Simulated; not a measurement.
# SbFe2I3O6, PBE: a self-consistent calculation at fixed positions

Program: an electronic-structure code (development build), plane waves with its own PAW datasets. The cell is a known structure type with other elements put in, then strained and with its atoms displaced. It was generated, and needn't be a real material.

## Input

Lengths are in Å, energies in eV and positions fractional. Keys for the starting density, mixing and convergence are left out.

```yaml
crystal:
  lattice:
    - [2.713261, 5.025093, -0.028192]
    - [3.079503, -5.236727, 0.108195]
    - [1.856126, 0.008731, -6.072428]
  atoms:
    - { symbol: Sb, position: [0.98022, 0.991878, 0.020672] }
    - { symbol: Fe, position: [0.680661, 0.354608, 0.974823] }
    - { symbol: Fe, position: [0.344405, 0.65432, 0.015964] }
    - { symbol: I, position: [0.496746, 0.490453, 0.468245] }
    - { symbol: I, position: [0.864275, 0.170746, 0.504835] }
    - { symbol: I, position: [0.220639, 0.869038, 0.460998] }
    - { symbol: O, position: [0.611843, 0.913917, 0.19948] }
    - { symbol: O, position: [0.143169, 0.383656, 0.776002] }
    - { symbol: O, position: [0.331937, 0.027971, 0.789759] }
    - { symbol: O, position: [0.974297, 0.650979, 0.214854] }
    - { symbol: O, position: [0.710748, 0.743981, 0.875354] }
    - { symbol: O, position: [0.251488, 0.234516, 0.270987] }
kpoints:
  mp_grid: { grid: [4, 4, 3], shift: [0.0, 0.0, 0.5] }
magnetization:
  spin_polarized: false
scf:
  occupations: { method: fermi_dirac, width: 0.0411 }
  lower_state_search: "off"
hamiltonian:
  pseudopotentials: { kind: paw }
  xc: pbe
basis:
  ecutwfc: 420
```

## Result

- Free energy: -41368.3488 eV per cell, -3447.3624 eV per atom (its zero depends on the PAW datasets)
- Energy extrapolated to zero smearing: -41368.2963 eV per cell
- Valence electrons: 134
- k-points at the start of the run: 26
- Spin: not polarised

Electrons near each atom are the smooth valence density's integral over a sphere (radii in Å: Sb 1.40, Fe 1.40, I 1.40, O 0.95). The spheres may overlap, only waves up to 11 Å⁻¹ are summed, and the values aren't ionic charges.

| Atom | Electrons |
|---|---|
| Sb 1 | 13.32 |
| Fe 2 | 14.86 |
| Fe 3 | 15.39 |
| I 4 | 14.98 |
| I 5 | 15.00 |
| I 6 | 14.95 |
| O 7 | 5.61 |
| O 8 | 5.48 |
| O 9 | 5.47 |
| O 10 | 5.52 |
| O 11 | 5.67 |
| O 12 | 5.56 |

Long-wave Fourier components of the smooth valence density, as its integral over the cell times exp(-iG·r), in electrons:

| h k l | d, Å | Re | Im |
|---|---|---|---|
| 0 0 1 | 6.096 | 6.73 | -8.09 |
| 1 -1 0 | 5.120 | 6.09 | 3.95 |
| 0 1 0 | 5.044 | 0.83 | 0.95 |
| 1 0 0 | 4.731 | -3.51 | -5.36 |
| 0 1 1 | 4.451 | 2.12 | 7.27 |
| 1 0 1 | 4.293 | -3.82 | 7.95 |
| 1 -1 1 | 3.969 | -0.33 | -0.72 |
| 1 -1 -1 | 3.873 | 1.83 | 2.38 |
| 0 1 -1 | 3.493 | -12.1 | 10.4 |
| 1 0 -1 | 3.353 | 0.19 | 8.28 |
| 0 0 2 | 3.048 | 39.3 | 11.7 |
| 1 -2 0 | 3.012 | -2.02 | 1.65 |
| 0 1 2 | 2.943 | -2.77 | -3.46 |
| 1 0 2 | 2.916 | -3.12 | 1.11 |

This state isn't known to be the ground state.
